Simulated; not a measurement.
# Y2I2F2, PBE: a self-consistent calculation at fixed positions

Program: an electronic-structure code (development build), plane waves with its own PAW datasets. The cell is a known structure type with other elements put in, then strained and with its atoms displaced. It was generated, and needn't be a real material.

## Input

Lengths are in Å, energies in eV and positions fractional. Keys for the starting density, mixing and convergence are left out.

```yaml
crystal:
  lattice:
    - [4.347101, -0.117874, -0.019326]
    - [-0.117874, 4.421725, -0.022161]
    - [-0.033063, -0.037912, 7.495717]
  atoms:
    - { symbol: "Y", position: [0.324405, 0.183396, 0.207425] }
    - { symbol: "Y", position: [0.730045, 0.733459, 0.844784] }
    - { symbol: I, position: [0.217648, 0.253613, 0.678872] }
    - { symbol: I, position: [0.788448, 0.771432, 0.330642] }
    - { symbol: F, position: [0.777541, 0.318574, 0.03423] }
    - { symbol: F, position: [0.345434, 0.708293, 0.97728] }
kpoints:
  mp_grid: { grid: [4, 4, 3], shift: [0.0, 0.5, 0.0] }
magnetization:
  spin_polarized: false
scf:
  occupations: { method: fermi_dirac }
  lower_state_search: "off"
hamiltonian:
  pseudopotentials: { kind: paw }
  xc: pbe
basis:
  ecutwfc: 420
```

## Result

- Free energy: -24345.7548 eV per cell, -4057.6258 eV per atom (its zero depends on the PAW datasets)
- Energy extrapolated to zero smearing: -24345.6602 eV per cell
- Valence electrons: 70
- k-points at the start of the run: 24
- Spin: not polarised

Electrons near each atom are the smooth valence density's integral over a sphere (radii in Å: Y 1.40, I 1.40, F 0.96). The spheres may overlap, only waves up to 11 Å⁻¹ are summed, and the values aren't ionic charges.

| Atom | Electrons |
|---|---|
| Y 1 | 8.82 |
| Y 2 | 9.01 |
| I 3 | 15.14 |
| I 4 | 15.18 |
| F 5 | 6.70 |
| F 6 | 6.76 |

Long-wave Fourier components of the smooth valence density, as its integral over the cell times exp(-iG·r), in electrons:

| h k l | d, Å | Re | Im |
|---|---|---|---|
| 0 0 1 | 7.495 | 6.82 | -1.39 |
| 0 1 0 | 4.417 | -0.51 | 0.83 |
| 1 0 0 | 4.342 | -0.92 | 1.69 |
| 0 1 -1 | 3.823 | -12.5 | 6.50 |
| 0 1 1 | 3.788 | 3.81 | -2.69 |
| 1 0 -1 | 3.772 | -17.8 | 1.28 |
| 0 0 2 | 3.748 | -10.6 | 2.69 |
| 1 0 1 | 3.742 | 5.83 | 3.53 |
| 1 -1 0 | 3.183 | 20.9 | -0.14 |
| 1 1 0 | 3.016 | -20.0 | -4.05 |
| 1 -1 1 | 2.931 | -21.5 | 3.20 |
| 1 -1 -1 | 2.929 | -6.01 | -0.61 |
| 0 1 -2 | 2.872 | 20.7 | 3.34 |
| 1 0 -2 | 2.850 | 16.4 | 3.82 |

This state isn't known to be the ground state.
